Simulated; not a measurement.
# La4Sb4Au4, PBE: a self-consistent calculation at fixed positions

Program: an electronic-structure code (development build), plane waves with its own PAW datasets. The cell matches entry 4123309 of the Crystallography Open Database, at 1.017 times its volume per atom.

## Input

Lengths are in Å, energies in eV and positions fractional. Keys for the starting density, mixing and convergence are left out.

```yaml
crystal:
  lattice:
    - [2.332197, 4.03949, 0.0]
    - [-2.332208, 4.03949, 0.0]
    - [0.0, 0.0, 16.925831]
  atoms:
    - { symbol: La, position: [0.0, 0.0, 0.0] }
    - { symbol: La, position: [0.0, 0.0, 0.5] }
    - { symbol: Sb, position: [0.33333, 0.33334, 0.1128] }
    - { symbol: Sb, position: [0.66667, 0.66666, 0.6128] }
    - { symbol: Sb, position: [0.33333, 0.33334, 0.3872] }
    - { symbol: Sb, position: [0.66667, 0.66666, 0.8872] }
    - { symbol: Au, position: [0.33333, 0.33334, 0.65742] }
    - { symbol: Au, position: [0.66667, 0.66666, 0.15742] }
    - { symbol: Au, position: [0.33333, 0.33334, 0.84258] }
    - { symbol: Au, position: [0.66667, 0.66666, 0.34258] }
    - { symbol: La, position: [0.0, 0.0, 0.25] }
    - { symbol: La, position: [0.0, 0.0, 0.75] }
kpoints:
  mp_grid: { grid: [5, 5, 1], shift: [0.0, 0.0, 0.0] }
magnetization:
  spin_polarized: false
scf:
  occupations: { method: fermi_dirac }
  lower_state_search: "off"
hamiltonian:
  pseudopotentials: { kind: paw }
  xc: pbe
basis:
  ecutwfc: 420
```

## Result

- Free energy: -103547.4446 eV per cell, -8628.9537 eV per atom (its zero depends on the PAW datasets)
- Energy extrapolated to zero smearing: -103547.4164 eV per cell
- Valence electrons: 180
- k-points at the start of the run: 5
- Spin: not polarised

Electrons near each atom are the smooth valence density's integral over a sphere (radii in Å: La 1.40, Sb 1.40, Au 1.40). The spheres may overlap, only waves up to 11 Å⁻¹ are summed, and the values aren't ionic charges.

| Atom | Electrons |
|---|---|
| La 1 | 8.17 |
| La 2 | 8.17 |
| Sb 3 | 13.22 |
| Sb 4 | 13.22 |
| Sb 5 | 13.22 |
| Sb 6 | 13.22 |
| Au 7 | 17.93 |
| Au 8 | 17.93 |
| Au 9 | 17.93 |
| Au 10 | 17.93 |
| La 11 | 8.23 |
| La 12 | 8.23 |

Long-wave Fourier components of the smooth valence density, as its integral over the cell times exp(-iG·r), in electrons:

| h k l | d, Å | Re | Im |
|---|---|---|---|
| 0 0 2 | 8.463 | -19.8 | 0.00 |
| 0 0 4 | 4.231 | -57.8 | 0.00 |
| 1 0 0 | 4.040 | -26.9 | 0.00 |
| 0 1 0 | 4.040 | -26.9 | 0.00 |
| 1 1 0 | 4.040 | -26.9 | 0.00 |
| 0 1 1 | 3.929 | 16.9 | 0.00 |
| 0 1 -1 | 3.929 | -16.9 | 0.00 |
| 1 0 1 | 3.929 | 16.9 | 0.00 |
| 1 0 -1 | 3.929 | -16.9 | 0.00 |
| 1 1 1 | 3.929 | -16.9 | 0.00 |
| 1 1 -1 | 3.929 | 16.9 | 0.00 |
| 1 0 2 | 3.646 | 7.50 | 0.00 |
| 1 0 -2 | 3.646 | 7.50 | 0.00 |
| 0 1 2 | 3.646 | 7.50 | 0.00 |

This state isn't known to be the ground state.
